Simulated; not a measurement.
# Ca2Mg2C3Cl12, r2SCAN: a self-consistent calculation at fixed positions

Program: an electronic-structure code (development build), plane waves with its own PAW datasets. The cell is a crystal's, with a point defect. It was generated, and needn't be a real material.

## Input

Lengths are in Å, energies in eV and positions fractional. Keys for the starting density, mixing and convergence are left out.

```yaml
crystal:
  lattice:
    - [6.256081, 3.678942, -6.668978]
    - [-3.10095, 5.470225, -0.000658]
    - [3.176727, 1.866314, 6.72676]
  atoms:
    - { symbol: Ca, position: [0.00683, 0.018924, 0.013217] }
    - { symbol: Ca, position: [0.50755, 0.489835, 0.510101] }
    - { symbol: Mg, position: [0.010916, 0.471358, 0.484371] }
    - { symbol: Mg, position: [0.50162, 0.996717, 0.98012] }
    - { symbol: C, position: [0.259233, 0.482588, 0.003005] }
    - { symbol: C, position: [0.234711, 0.998075, 0.536133] }
    - { symbol: C, position: [0.731309, 0.518543, 0.993017] }
    - { symbol: Cl, position: [0.390974, 0.355744, 0.109706] }
    - { symbol: Cl, position: [0.869711, 0.846829, 0.605264] }
    - { symbol: Cl, position: [0.274511, 0.765255, 0.010309] }
    - { symbol: Cl, position: [0.785641, 0.255021, 0.507945] }
    - { symbol: Cl, position: [0.135877, 0.403245, 0.858539] }
    - { symbol: Cl, position: [0.624149, 0.888845, 0.365582] }
    - { symbol: Cl, position: [0.128507, 0.152129, 0.396138] }
    - { symbol: Cl, position: [0.61073, 0.647891, 0.883526] }
    - { symbol: Cl, position: [0.235528, 0.730347, 0.513239] }
    - { symbol: Cl, position: [0.719726, 0.215359, 0.961336] }
    - { symbol: Cl, position: [0.398397, 0.10215, 0.657181] }
    - { symbol: Cl, position: [0.873229, 0.619945, 0.171584] }
kpoints:
  mp_grid: { grid: [2, 3, 3], shift: [0.5, 0.0, 0.5] }
magnetization:
  spin_polarized: false
scf:
  occupations: { method: fermi_dirac }
  lower_state_search: "off"
hamiltonian:
  pseudopotentials: { kind: paw }
  xc: r2scan
basis:
  ecutwfc: 500
```

## Result

- Free energy: -21254.3029 eV per cell, -1118.6475 eV per atom (its zero depends on the PAW datasets)
- Energy extrapolated to zero smearing: -21254.1561 eV per cell
- Valence electrons: 136
- k-points at the start of the run: 9
- Spin: not polarised

Electrons near each atom are the smooth valence density's integral over a sphere (radii in Å: Ca 1.40, Mg 1.40, C 1.06, Cl 1.28). The spheres may overlap, only waves up to 11 Å⁻¹ are summed, and the values aren't ionic charges.

| Atom | Electrons |
|---|---|
| Ca 1 | 8.21 |
| Ca 2 | 8.21 |
| Mg 3 | 8.68 |
| Mg 4 | 8.71 |
| C 5 | 4.84 |
| C 6 | 4.42 |
| C 7 | 4.35 |
| Cl 8 | 6.70 |
| Cl 9 | 6.18 |
| Cl 10 | 6.40 |
| Cl 11 | 6.20 |
| Cl 12 | 6.78 |
| Cl 13 | 6.17 |
| Cl 14 | 6.66 |
| Cl 15 | 6.84 |
| Cl 16 | 6.51 |
| Cl 17 | 6.30 |
| Cl 18 | 6.43 |
| Cl 19 | 6.34 |

Long-wave Fourier components of the smooth valence density, as its integral over the cell times exp(-iG·r), in electrons:

| h k l | d, Å | Re | Im |
|---|---|---|---|
| 1 0 0 | 9.568 | -2.55 | -3.33 |
| 0 0 1 | 7.446 | 1.87 | 3.08 |
| 1 0 -1 | 6.707 | -11.6 | 5.76 |
| 0 1 0 | 6.287 | -2.45 | -1.44 |
| 1 0 1 | 5.293 | -7.55 | -3.05 |
| 1 1 0 | 5.288 | -4.90 | -3.18 |
| 1 -1 0 | 5.221 | -3.14 | 0.79 |
| 0 1 1 | 4.829 | 5.49 | 2.84 |
| 2 0 0 | 4.784 | 3.58 | -2.69 |
| 0 1 -1 | 4.779 | 3.19 | -1.47 |
| 1 1 -1 | 4.588 | 1.32 | 2.63 |
| 1 -1 -1 | 4.586 | 0.67 | 4.68 |
| 2 0 -1 | 4.552 | -3.33 | 1.11 |
| 1 1 1 | 4.080 | 0.53 | 5.12 |

This state isn't known to be the ground state.
